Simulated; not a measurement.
# Co2Cl2Ga2, r2SCAN0: a self-consistent calculation at fixed positions

Program: an electronic-structure code (development build), plane waves with its own PAW datasets. The cell is a known structure type with other elements put in, at an estimated volume. It was generated, and needn't be a real material.

## Input

Lengths are in Å, energies in eV and positions fractional. Keys for the starting density, mixing and convergence are left out.

```yaml
crystal:
  lattice:
    - [4.01903693, 0.0, 0.0]
    - [0.0, 8.41765022, 0.0]
    - [0.0, 0.0, 3.51080936]
  atoms:
    - { symbol: Co, position: [0.25, 0.11568, 0.75], spin: 3.0 }
    - { symbol: Co, position: [0.75, 0.88432, 0.25], spin: 3.0 }
    - { symbol: Cl, position: [0.25, 0.33003, 0.25] }
    - { symbol: Cl, position: [0.75, 0.66997, 0.75] }
    - { symbol: Ga, position: [0.25, 0.95168, 0.25] }
    - { symbol: Ga, position: [0.75, 0.04832, 0.75] }
kpoints:
  mp_grid: { grid: [5, 2, 5], shift: [0, 0, 0] }
magnetization:
  spin_polarized: true
scf:
  occupations: { method: fermi_dirac }
hamiltonian:
  pseudopotentials: { kind: paw }
  xc: r2scan0
basis:
  ecutwfc: 500
```

## Result

- Free energy: -20001.0955 eV per cell, -3333.5159 eV per atom (its zero depends on the PAW datasets)
- Energy extrapolated to zero smearing: -20001.0903 eV per cell
- Valence electrons: 74
- k-points at the start of the run: 18
- Spin: collinear
- Total spin moment of the cell: about 3.4 μB

Electrons near each atom are the smooth valence density's integral over a sphere (radii in Å: Co 1.39, Cl 1.28, Ga 1.40). The spheres may overlap, only waves up to 11 Å⁻¹ are summed, and the values aren't ionic charges. The spin moments are the program's own, from other spheres that don't overlap.

| Atom | Electrons | Spin moment, μB |
|---|---|---|
| Co 1 | 17.17 | 1.66 |
| Co 2 | 17.17 | 1.66 |
| Cl 3 | 6.16 | 0.04 |
| Cl 4 | 6.16 | 0.04 |
| Ga 5 | 12.88 | -0.03 |
| Ga 6 | 12.88 | -0.03 |

Long-wave Fourier components of the smooth valence density, as its integral over the cell times exp(-iG·r), in electrons:

| h k l | d, Å | Re | Im |
|---|---|---|---|
| 0 1 0 | 8.418 | 41.3 | 0.00 |
| 0 2 0 | 4.209 | 15.7 | 0.00 |
| 1 1 0 | 3.627 | -19.8 | 0.00 |
| 1 -1 0 | 3.627 | 19.8 | 0.00 |
| 0 0 1 | 3.511 | 0.06 | 0.00 |
| 0 1 1 | 3.240 | 16.1 | 0.00 |
| 0 1 -1 | 3.240 | -16.0 | 0.00 |
| 1 2 0 | 2.907 | -8.95 | 0.00 |
| 1 -2 0 | 2.907 | 8.95 | 0.00 |
| 0 3 0 | 2.806 | 3.66 | 0.00 |
| 0 2 1 | 2.696 | 38.2 | 0.00 |
| 0 2 -1 | 2.696 | -38.3 | 0.00 |
| 1 0 1 | 2.644 | 1.14 | 0.00 |
| 1 0 -1 | 2.644 | -1.14 | 0.00 |

This state isn't known to be the ground state.
